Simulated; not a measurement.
# AgNaBa4C8, a composed functional: a self-consistent calculation at fixed positions

Program: an electronic-structure code (development build), plane waves with its own PAW datasets. The cell is a known structure type with other elements put in, at an estimated volume. It was generated, and needn't be a real material.

## Input

Lengths are in Å, energies in eV and positions fractional. Keys for the starting density, mixing and convergence are left out.

```yaml
crystal:
  lattice:
    - [0.0, 5.841759, 0.0]
    - [5.841759, 0.0, 0.0]
    - [2.920879, 2.920879, -7.569875]
  atoms:
    - { symbol: Ag, position: [0.0, 0.0, 0.0] }
    - { symbol: Na, position: [0.5, 0.5, 0.0] }
    - { symbol: Ba, position: [0.6178, 0.1178, 0.7644] }
    - { symbol: Ba, position: [0.1178, 0.6178, 0.7644] }
    - { symbol: Ba, position: [0.3822, 0.8822, 0.2356] }
    - { symbol: Ba, position: [0.8822, 0.3822, 0.2356] }
    - { symbol: C, position: [0.35, 0.35, 0.3] }
    - { symbol: C, position: [0.65, 0.65, 0.7] }
    - { symbol: C, position: [0.257, 0.257, 0.486] }
    - { symbol: C, position: [0.743, 0.743, 0.514] }
    - { symbol: C, position: [0.235, 0.235, 0.0] }
    - { symbol: C, position: [0.235, 0.765, 0.0] }
    - { symbol: C, position: [0.765, 0.765, 0.0] }
    - { symbol: C, position: [0.765, 0.235, 0.0] }
kpoints:
  mp_grid: { grid: [4, 4, 3], shift: [0.5, 0.5, 0.5] }
magnetization:
  spin_polarized: false
scf:
  occupations: { method: gaussian, width: 0.0264 }
  lower_state_search: "off"
hamiltonian:
  pseudopotentials: { kind: paw }
  xc: { exchange: { rpw86: 0.42, slater: 0.58 }, correlation: lyp }
basis:
  ecutwfc: 420
```

## Result

- Free energy: -34242.9347 eV per cell, -2445.9239 eV per atom (its zero depends on the PAW datasets)
- Energy extrapolated to zero smearing: -34242.9278 eV per cell
- Valence electrons: 100
- k-points at the start of the run: 16
- Spin: not polarised

Electrons near each atom are the smooth valence density's integral over a sphere (radii in Å: Ag 1.40, Na 1.40, Ba 1.40, C 1.06). The spheres may overlap, only waves up to 11 Å⁻¹ are summed, and the values aren't ionic charges.

| Atom | Electrons |
|---|---|
| Ag 1 | 19.13 |
| Na 2 | 9.16 |
| Ba 3 | 7.46 |
| Ba 4 | 7.46 |
| Ba 5 | 7.46 |
| Ba 6 | 7.46 |
| C 7 | 3.88 |
| C 8 | 3.88 |
| C 9 | 3.74 |
| C 10 | 3.74 |
| C 11 | 3.59 |
| C 12 | 3.59 |
| C 13 | 3.59 |
| C 14 | 3.59 |

Long-wave Fourier components of the smooth valence density, as its integral over the cell times exp(-iG·r), in electrons:

| h k l | d, Å | Re | Im |
|---|---|---|---|
| 0 0 1 | 7.570 | 34.3 | 0.00 |
| 0 1 0 | 5.450 | 5.27 | 0.00 |
| 0 1 1 | 5.450 | 5.27 | 0.00 |
| 1 0 0 | 5.450 | 5.27 | 0.00 |
| 1 0 1 | 5.450 | 5.27 | 0.00 |
| 1 1 1 | 4.131 | 13.2 | 0.00 |
| 1 -1 0 | 4.131 | 13.2 | 0.00 |
| 0 1 2 | 3.819 | 14.3 | 0.00 |
| 1 0 2 | 3.819 | 14.3 | 0.00 |
| 0 1 -1 | 3.819 | 14.3 | 0.00 |
| 1 0 -1 | 3.819 | 14.3 | 0.00 |
| 0 0 2 | 3.785 | 14.9 | 0.00 |
| 1 1 0 | 3.626 | 12.3 | 0.00 |
| 1 1 2 | 3.626 | 12.3 | 0.00 |

This state isn't known to be the ground state.
